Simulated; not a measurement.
# Pb2NdIO4, PBE: a self-consistent calculation at fixed positions

Program: an electronic-structure code (development build), plane waves with its own PAW datasets. The cell is a known structure type with other elements put in, then strained and with its atoms displaced. It was generated, and needn't be a real material.

## Input

Lengths are in Å, energies in eV and positions fractional. Keys for the starting density, mixing and convergence are left out.

```yaml
crystal:
  lattice:
    - [3.980779, -0.053841, 0.068768]
    - [-0.053841, 3.912291, 0.044388]
    - [0.166917, 0.10774, 9.596445]
  atoms:
    - { symbol: Pb, position: [0.508981, 0.510635, 0.736169] }
    - { symbol: Pb, position: [0.495269, 0.502479, 0.264419] }
    - { symbol: Nd, position: [0.988693, 0.989019, 0.006702] }
    - { symbol: I, position: [0.005829, 0.990983, 0.505553] }
    - { symbol: O, position: [0.505712, 0.014788, 0.850074] }
    - { symbol: O, position: [0.988474, 0.483219, 0.849757] }
    - { symbol: O, position: [0.512492, 0.997542, 0.152561] }
    - { symbol: O, position: [0.003765, 0.504633, 0.143919] }
kpoints:
  mp_grid: { grid: [5, 5, 2], shift: [0.0, 0.5, 0.5] }
magnetization:
  spin_polarized: false
scf:
  occupations: { method: fermi_dirac }
  lower_state_search: "off"
hamiltonian:
  pseudopotentials: { kind: paw }
  xc: pbe
basis:
  ecutwfc: 420
```

## Result

- Free energy: -40928.3727 eV per cell, -5116.0466 eV per atom (its zero depends on the PAW datasets)
- Energy extrapolated to zero smearing: -40928.1426 eV per cell
- Valence electrons: 83
- k-points at the start of the run: 25
- Spin: not polarised

Electrons near each atom are the smooth valence density's integral over a sphere (radii in Å: Pb 1.40, Nd 1.40, I 1.40, O 0.95). The spheres may overlap, only waves up to 11 Å⁻¹ are summed, and the values aren't ionic charges.

| Atom | Electrons |
|---|---|
| Pb 1 | 12.01 |
| Pb 2 | 12.02 |
| Nd 3 | 11.50 |
| I 4 | 15.08 |
| O 5 | 5.62 |
| O 6 | 5.61 |
| O 7 | 5.65 |
| O 8 | 5.64 |

Long-wave Fourier components of the smooth valence density, as its integral over the cell times exp(-iG·r), in electrons:

| h k l | d, Å | Re | Im |
|---|---|---|---|
| 0 0 1 | 9.590 | 8.26 | 0.12 |
| 0 0 2 | 4.795 | -3.74 | -1.75 |
| 1 0 0 | 3.978 | 2.27 | 1.25 |
| 0 1 0 | 3.910 | 2.24 | 1.26 |
| 1 0 1 | 3.721 | -2.73 | 1.72 |
| 0 1 1 | 3.651 | -1.71 | -0.69 |
| 1 0 -1 | 3.629 | -0.90 | 1.20 |
| 0 1 -1 | 3.592 | -2.75 | -0.56 |
| 0 0 3 | 3.197 | -17.0 | -0.10 |
| 1 0 2 | 3.116 | 32.8 | -1.88 |
| 0 1 2 | 3.066 | 32.6 | -0.54 |
| 1 0 -2 | 3.010 | 31.9 | 1.14 |
| 0 1 -2 | 2.997 | 29.5 | 1.79 |
| 1 -1 0 | 2.828 | 12.2 | -0.20 |

This state isn't known to be the ground state.
